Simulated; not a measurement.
# Co4Cl8, PBE: a self-consistent calculation at fixed positions

Program: an electronic-structure code (development build), plane waves with its own PAW datasets. The cell is a known structure type with other elements put in, then strained and with its atoms displaced. It was generated, and needn't be a real material.

## Input

Lengths are in Å, energies in eV and positions fractional. Keys for the starting density, mixing and convergence are left out.

```yaml
crystal:
  lattice:
    - [4.017271, 0.012175, -0.023519]
    - [0.035848, 11.788013, 0.012712]
    - [-0.032426, 0.005952, 5.570094]
  atoms:
    - { symbol: Co, position: [0.02736, 0.116178, 0.266637] }
    - { symbol: Co, position: [0.931469, 0.883077, 0.781715] }
    - { symbol: Co, position: [0.492976, 0.349672, 0.743484] }
    - { symbol: Co, position: [0.427672, 0.627497, 0.279785] }
    - { symbol: Cl, position: [0.41654, 0.275484, 0.261041] }
    - { symbol: Cl, position: [0.576991, 0.758302, 0.764477] }
    - { symbol: Cl, position: [0.906913, 0.237182, 0.786164] }
    - { symbol: Cl, position: [0.107773, 0.756989, 0.241795] }
    - { symbol: Cl, position: [0.830433, 0.498445, 0.235447] }
    - { symbol: Cl, position: [0.196715, 0.502892, 0.746578] }
    - { symbol: Cl, position: [0.290783, 0.993464, 0.769072] }
    - { symbol: Cl, position: [0.753713, 0.003402, 0.228018] }
kpoints:
  mp_grid: { grid: [5, 2, 3], shift: [0.0, 0.5, 0.0] }
magnetization:
  spin_polarized: false
scf:
  occupations: { method: fermi_dirac }
  lower_state_search: "off"
hamiltonian:
  pseudopotentials: { kind: paw }
  xc: pbe
basis:
  ecutwfc: 420
```

## Result

- Free energy: -29137.3623 eV per cell, -2428.1135 eV per atom (its zero depends on the PAW datasets)
- Energy extrapolated to zero smearing: -29136.8563 eV per cell
- Valence electrons: 124
- k-points at the start of the run: 15
- Spin: not polarised

Electrons near each atom are the smooth valence density's integral over a sphere (radii in Å: Co 1.39, Cl 1.28). The spheres may overlap, only waves up to 11 Å⁻¹ are summed, and the values aren't ionic charges.

| Atom | Electrons |
|---|---|
| Co 1 | 17.00 |
| Co 2 | 16.84 |
| Co 3 | 16.34 |
| Co 4 | 16.44 |
| Cl 5 | 6.12 |
| Cl 6 | 6.26 |
| Cl 7 | 6.21 |
| Cl 8 | 6.31 |
| Cl 9 | 6.15 |
| Cl 10 | 6.18 |
| Cl 11 | 6.37 |
| Cl 12 | 6.81 |

Long-wave Fourier components of the smooth valence density, as its integral over the cell times exp(-iG·r), in electrons:

| h k l | d, Å | Re | Im |
|---|---|---|---|
| 0 1 0 | 11.788 | 3.46 | -1.19 |
| 0 2 0 | 5.894 | -1.65 | 1.41 |
| 0 0 1 | 5.570 | 1.54 | -0.08 |
| 0 1 1 | 5.040 | 6.82 | 4.06 |
| 0 1 -1 | 5.032 | 2.24 | -1.14 |
| 0 2 1 | 4.053 | -52.5 | 1.98 |
| 0 2 -1 | 4.044 | 53.5 | 10.2 |
| 1 0 0 | 4.017 | 2.17 | -4.01 |
| 0 3 0 | 3.929 | 6.84 | 4.83 |
| 1 1 0 | 3.809 | 32.1 | 9.25 |
| 1 -1 0 | 3.795 | 32.4 | 6.87 |
| 1 2 0 | 3.329 | -1.49 | -2.65 |
| 1 -2 0 | 3.310 | 21.3 | 4.30 |
| 1 0 -1 | 3.276 | 10.8 | 7.82 |

This state isn't known to be the ground state.
